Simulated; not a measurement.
# Ge2LuPt2, PBE: a self-consistent calculation at fixed positions

Program: an electronic-structure code (development build), plane waves with its own PAW datasets. The cell is a known structure type with other elements put in, then strained and with its atoms displaced. It was generated, and needn't be a real material.

## Input

Lengths are in Å, energies in eV and positions fractional. Keys for the starting density, mixing and convergence are left out.

```yaml
crystal:
  lattice:
    - [0.000963, 4.102803, 0.010381]
    - [4.201467, 0.000963, -0.042255]
    - [2.15249, 2.039287, -4.939323]
  atoms:
    - { symbol: Ge, position: [0.347878, 0.339297, 0.278337] }
    - { symbol: Ge, position: [0.614995, 0.61488, 0.758796] }
    - { symbol: Lu, position: [0.996378, 0.958544, 0.025798] }
    - { symbol: Pt, position: [0.785569, 0.264851, 0.507353] }
    - { symbol: Pt, position: [0.257455, 0.74859, 0.499095] }
kpoints:
  mp_grid: { grid: [5, 5, 4], shift: [0.5, 0.5, 0.5] }
magnetization:
  spin_polarized: false
scf:
  occupations: { method: fermi_dirac }
  lower_state_search: "off"
hamiltonian:
  pseudopotentials: { kind: paw }
  xc: pbe
basis:
  ecutwfc: 420
```

## Result

- Free energy: -48370.5888 eV per cell, -9674.1178 eV per atom (its zero depends on the PAW datasets)
- Energy extrapolated to zero smearing: -48370.5521 eV per cell
- Valence electrons: 89
- k-points at the start of the run: 50
- Spin: not polarised

Electrons near each atom are the smooth valence density's integral over a sphere (radii in Å: Ge 1.40, Lu 1.40, Pt 1.40). The spheres may overlap, only waves up to 11 Å⁻¹ are summed, and the values aren't ionic charges.

| Atom | Electrons |
|---|---|
| Ge 1 | 13.97 |
| Ge 2 | 13.58 |
| Lu 3 | 22.82 |
| Pt 4 | 17.50 |
| Pt 5 | 17.47 |

Long-wave Fourier components of the smooth valence density, as its integral over the cell times exp(-iG·r), in electrons:

| h k l | d, Å | Re | Im |
|---|---|---|---|
| 0 0 1 | 4.923 | -10.0 | -2.67 |
| 0 1 1 | 3.893 | 5.60 | 1.37 |
| 0 1 0 | 3.836 | 3.37 | 3.05 |
| 1 0 0 | 3.794 | 7.13 | -1.55 |
| 1 0 1 | 3.780 | 0.89 | -2.22 |
| 1 1 1 | 2.936 | 15.0 | 9.00 |
| 1 -1 0 | 2.934 | 14.3 | -2.52 |
| 0 1 2 | 2.612 | 26.8 | -2.02 |
| 1 0 -1 | 2.569 | 27.4 | 6.18 |
| 0 1 -1 | 2.561 | 28.1 | 9.96 |
| 1 0 2 | 2.556 | 30.3 | -6.57 |
| 1 -1 -1 | 2.541 | 32.9 | -2.56 |
| 1 1 2 | 2.533 | 32.9 | -4.53 |
| 1 1 0 | 2.510 | 29.8 | 0.46 |

This state isn't known to be the ground state.
